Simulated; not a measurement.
# Pd3S7SeP2, a composed functional: a self-consistent calculation at fixed positions

Program: an electronic-structure code (development build), plane waves with its own PAW datasets. The cell is a crystal's, with a point defect. It was generated, and needn't be a real material.

## Input

Lengths are in Å, energies in eV and positions fractional. Keys for the starting density, mixing and convergence are left out.

```yaml
crystal:
  lattice:
    - [6.845067, -0.182215, 0.219164]
    - [-3.580336, 6.052955, -0.09402]
    - [0.232084, 0.019029, 7.5226]
  atoms:
    - { symbol: Pd, position: [0.504701, 0.001139, 0.997454] }
    - { symbol: Pd, position: [0.002678, 0.50283, 0.992648] }
    - { symbol: Pd, position: [0.493907, 0.498681, 0.007092] }
    - { symbol: S, position: [0.170079, 0.819016, 0.175289] }
    - { symbol: S, position: [0.172637, 0.348852, 0.174672] }
    - { symbol: S, position: [0.640532, 0.822199, 0.18141] }
    - { symbol: Se, position: [0.828283, 0.171171, 0.821677] }
    - { symbol: S, position: [0.350393, 0.169471, 0.827937] }
    - { symbol: S, position: [0.820038, 0.648289, 0.816504] }
    - { symbol: P, position: [0.328165, 0.666314, 0.300556] }
    - { symbol: P, position: [0.670267, 0.332021, 0.69685] }
    - { symbol: S, position: [0.332094, 0.669041, 0.580235] }
    - { symbol: S, position: [0.660062, 0.331173, 0.419441] }
kpoints:
  mp_grid: { grid: [3, 3, 3], shift: [0.5, 0.5, 0.0] }
magnetization:
  spin_polarized: false
scf:
  occupations: { method: cold, width: 0.0162 }
  lower_state_search: "off"
hamiltonian:
  pseudopotentials: { kind: paw }
  xc: { exchange: r2scan, correlation: pbesol }
basis:
  ecutwfc: 500
```

## Result

- Free energy: -34352.3282 eV per cell, -2642.4868 eV per atom (its zero depends on the PAW datasets)
- Energy extrapolated to zero smearing: -34352.3282 eV per cell
- Valence electrons: 122
- k-points at the start of the run: 14
- Spin: not polarised

Electrons near each atom are the smooth valence density's integral over a sphere (radii in Å: Pd 1.40, S 1.32, Se 1.40, P 1.39). The spheres may overlap, only waves up to 11 Å⁻¹ are summed, and the values aren't ionic charges.

| Atom | Electrons |
|---|---|
| Pd 1 | 17.62 |
| Pd 2 | 17.43 |
| Pd 3 | 17.64 |
| S 4 | 5.54 |
| S 5 | 5.57 |
| S 6 | 5.63 |
| Se 7 | 15.47 |
| S 8 | 5.54 |
| S 9 | 5.52 |
| P 10 | 5.40 |
| P 11 | 5.36 |
| S 12 | 5.28 |
| S 13 | 5.30 |

Long-wave Fourier components of the smooth valence density, as its integral over the cell times exp(-iG·r), in electrons:

| h k l | d, Å | Re | Im |
|---|---|---|---|
| 0 0 1 | 7.511 | 55.6 | 8.95 |
| 1 -1 0 | 6.065 | -27.2 | 8.75 |
| 0 1 0 | 5.955 | -16.9 | -8.07 |
| 1 0 0 | 5.792 | -16.9 | 7.70 |
| 1 -1 1 | 4.843 | -9.26 | -1.73 |
| 1 0 1 | 4.719 | -23.4 | 7.92 |
| 0 1 1 | 4.684 | 8.81 | 0.73 |
| 0 1 -1 | 4.649 | -22.9 | -8.03 |
| 1 -1 -1 | 4.603 | -13.0 | 10.2 |
| 1 0 -1 | 4.465 | 8.81 | -2.37 |
| 0 0 2 | 3.756 | 22.2 | 7.24 |
| 1 -2 0 | 3.515 | -17.1 | -0.33 |
| 2 -1 0 | 3.414 | -16.9 | -1.67 |
| 1 1 0 | 3.355 | 0.15 | 1.39 |

This state isn't known to be the ground state.
